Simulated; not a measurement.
# BC2N, PBEsol: a self-consistent calculation at fixed positions

Program: an electronic-structure code (development build), plane waves with its own PAW datasets. The cell is strained, with displaced atoms. It was generated, and needn't be a real material.

## Input

Lengths are in Å, energies in eV and positions fractional. Keys for the starting density, mixing and convergence are left out.

```yaml
crystal:
  lattice:
    - [2.481487, -0.111452, -0.038302]
    - [-0.110323, 2.428938, 0.048062]
    - [-0.054348, 0.068895, 3.628306]
  atoms:
    - { symbol: B, position: [0.50526, 0.021191, 0.119143] }
    - { symbol: C, position: [0.985907, 0.012792, 0.856715] }
    - { symbol: C, position: [0.004902, 0.484913, 0.628511] }
    - { symbol: "N", position: [0.493177, 0.498245, 0.38056] }
kpoints:
  mp_grid: { grid: [7, 7, 5], shift: [0.0, 0.0, 0.0] }
magnetization:
  spin_polarized: false
scf:
  occupations: { method: fermi_dirac }
  lower_state_search: "off"
hamiltonian:
  pseudopotentials: { kind: paw }
  xc: pbesol
basis:
  ecutwfc: 420
```

## Result

- Free energy: -1024.7708 eV per cell, -256.1927 eV per atom (its zero depends on the PAW datasets)
- Energy extrapolated to zero smearing: -1024.7707 eV per cell
- Valence electrons: 16
- k-points at the start of the run: 123
- Spin: not polarised

Electrons near each atom are the smooth valence density's integral over a sphere (radii in Å: B 1.15, C 1.06, N 1.02). The spheres may overlap, only waves up to 11 Å⁻¹ are summed, and the values aren't ionic charges.

| Atom | Electrons |
|---|---|
| B 1 | 4.47 |
| C 2 | 4.96 |
| C 3 | 4.84 |
| N 4 | 5.53 |

Long-wave Fourier components of the smooth valence density, as the integral over the cell of the density times exp(-iG·r), in electrons:

| h k l | d, Å | Re | Im |
|---|---|---|---|
| 0 0 1 | 3.625 | -1.44 | 0.39 |
| 1 0 0 | 2.473 | -0.11 | 0.02 |
| 0 1 0 | 2.420 | -1.45 | -0.49 |
| 1 0 -1 | 2.070 | 1.29 | -3.93 |
| 0 1 1 | 2.048 | 4.00 | 1.22 |
| 1 0 1 | 2.017 | 1.01 | 4.06 |
| 0 1 -1 | 1.980 | 3.48 | -1.25 |
| 1 -1 0 | 1.813 | 1.46 | 0.34 |
| 0 0 2 | 1.813 | -0.18 | 1.44 |
| 1 1 0 | 1.657 | 1.21 | 0.04 |
| 1 -1 -1 | 1.653 | -0.06 | 0.78 |
| 1 -1 1 | 1.591 | -0.40 | -0.78 |
| 1 1 1 | 1.511 | -0.10 | -0.67 |
| 1 1 -1 | 1.504 | -0.32 | 0.67 |

This state isn't known to be the ground state.
